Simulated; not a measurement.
# Ho2, PBE: a self-consistent calculation at fixed positions

Program: an electronic-structure code (development build), plane waves with its own PAW datasets. The system is an isolated atom, molecule or cluster in a periodic box.

## Input

Lengths are in Å, energies in eV and positions fractional. Keys for the starting density, mixing and convergence are left out.

```yaml
crystal:
  lattice:
    - [10.98494, 0.0, 0.0]
    - [0.0, 8.963854, 0.0]
    - [0.0, 0.0, 10.168804]
  atoms:
    - { symbol: Ho, position: [0.671566, 0.365675, 0.528374] }
    - { symbol: Ho, position: [0.467903, 0.134452, 0.949938] }
kpoints:
  mp_grid: { grid: [1, 1, 1], shift: [0.0, 0.0, 0.0] }
magnetization:
  spin_polarized: false
scf:
  occupations: { method: fermi_dirac }
  lower_state_search: "off"
hamiltonian:
  pseudopotentials: { kind: paw }
  xc: pbe
basis:
  ecutwfc: 420
```

## Result

- Free energy: -22630.2802 eV per cell, -11315.1401 eV per atom (its zero depends on the PAW datasets)
- Energy extrapolated to zero smearing: -22629.5487 eV per cell
- Valence electrons: 42
- k-points at the start of the run: 1
- Spin: not polarised

Electrons near each atom are the smooth valence density's integral over a sphere (radii in Å: Ho 1.40). The spheres may overlap, only waves up to 11 Å⁻¹ are summed, and the values aren't ionic charges.

| Atom | Electrons |
|---|---|
| Ho 1 | 18.83 |
| Ho 2 | 18.83 |

Long-wave Fourier components of the smooth valence density, as its integral over the cell times exp(-iG·r), in electrons:

| h k l | d, Å | Re | Im |
|---|---|---|---|
| 1 0 0 | 10.985 | -29.1 | 13.6 |
| 0 0 1 | 10.169 | -0.66 | 9.70 |
| 0 1 0 | 8.964 | -0.01 | -29.3 |
| 1 0 1 | 7.462 | -10.7 | -27.6 |
| 1 0 -1 | 7.462 | -7.08 | -12.8 |
| 1 1 0 | 6.945 | 3.24 | 6.90 |
| 1 -1 0 | 6.945 | -15.9 | -33.9 |
| 0 1 1 | 6.724 | 30.8 | 2.09 |
| 0 1 -1 | 6.724 | 17.2 | -1.18 |
| 1 1 1 | 5.735 | -33.5 | 13.0 |
| 1 1 -1 | 5.735 | -28.3 | 15.7 |
| 1 -1 1 | 5.735 | 5.37 | -2.08 |
| 1 -1 -1 | 5.735 | -10.3 | 5.71 |
| 2 0 0 | 5.492 | 6.54 | -7.85 |

This state isn't known to be the ground state.
